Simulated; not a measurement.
# Cu11Sb3, PBE: a self-consistent calculation at fixed positions

Program: an electronic-structure code (development build), plane waves with its own PAW datasets. The cell matches entry 1524607 of the Crystallography Open Database, at 1.007 times its volume per atom.

## Input

Lengths are in Å, energies in eV and positions fractional. Keys for the starting density, mixing and convergence are left out.

```yaml
crystal:
  lattice:
    - [-4.333944, 0.0, 0.0]
    - [0.0, 0.0, 4.734864]
    - [0.0, 9.56194, 2.367432]
  atoms:
    - { symbol: Cu, position: [0.5, 0.253, 0.15] }
    - { symbol: Cu, position: [0.5, 0.403, 0.85] }
    - { symbol: Cu, position: [0.0, 0.167, 0.0] }
    - { symbol: Cu, position: [0.5, 0.12, 0.436] }
    - { symbol: Cu, position: [0.5, 0.556, 0.564] }
    - { symbol: Sb, position: [0.0, 0.989, 0.316] }
    - { symbol: Sb, position: [0.0, 0.305, 0.684] }
    - { symbol: Cu, position: [0.0, 0.596, 0.142] }
    - { symbol: Cu, position: [0.0, 0.738, 0.858] }
    - { symbol: Cu, position: [0.0, 0.453, 0.428] }
    - { symbol: Cu, position: [0.0, 0.881, 0.572] }
    - { symbol: Sb, position: [0.5, 0.833, 0.0] }
    - { symbol: Cu, position: [0.5, 0.69, 0.286] }
    - { symbol: Cu, position: [0.5, 0.976, 0.714] }
kpoints:
  mp_grid: { grid: [4, 4, 2], shift: [0.0, 0.0, 0.5] }
magnetization:
  spin_polarized: false
scf:
  occupations: { method: fermi_dirac }
  lower_state_search: "off"
hamiltonian:
  pseudopotentials: { kind: paw }
  xc: pbe
basis:
  ecutwfc: 420
```

## Result

- Free energy: -92328.4373 eV per cell, -6594.8884 eV per atom (its zero depends on the PAW datasets)
- Energy extrapolated to zero smearing: -92328.3793 eV per cell
- Valence electrons: 254
- k-points at the start of the run: 12
- Spin: not polarised

Electrons near each atom are the smooth valence density's integral over a sphere (radii in Å: Cu 1.40, Sb 1.40). The spheres may overlap, only waves up to 11 Å⁻¹ are summed, and the values aren't ionic charges.

| Atom | Electrons |
|---|---|
| Cu 1 | 18.57 |
| Cu 2 | 18.57 |
| Cu 3 | 18.59 |
| Cu 4 | 18.68 |
| Cu 5 | 18.68 |
| Sb 6 | 13.38 |
| Sb 7 | 13.38 |
| Cu 8 | 18.63 |
| Cu 9 | 18.63 |
| Cu 10 | 18.91 |
| Cu 11 | 18.91 |
| Sb 12 | 13.33 |
| Cu 13 | 18.71 |
| Cu 14 | 18.72 |

Long-wave Fourier components of the smooth valence density, as its integral over the cell times exp(-iG·r), in electrons:

| h k l | d, Å | Re | Im |
|---|---|---|---|
| 0 0 1 | 9.562 | -9.40 | 0.00 |
| 0 0 2 | 4.781 | 9.13 | 0.00 |
| 0 1 0 | 4.596 | -4.25 | 4.21 |
| 0 1 1 | 4.596 | -4.26 | 4.20 |
| 1 0 0 | 4.334 | -5.32 | 0.00 |
| 1 0 1 | 3.947 | 6.01 | 0.00 |
| 1 0 -1 | 3.947 | 6.01 | 0.00 |
| 0 1 2 | 3.801 | -0.16 | -13.2 |
| 0 1 -1 | 3.801 | -0.17 | -13.2 |
| 1 0 2 | 3.211 | 20.6 | 0.00 |
| 1 0 -2 | 3.211 | 20.6 | 0.00 |
| 0 0 3 | 3.187 | -11.6 | 0.00 |
| 1 1 0 | 3.153 | -1.43 | 12.5 |
| 1 1 1 | 3.153 | -1.43 | 12.5 |

This state isn't known to be the ground state.
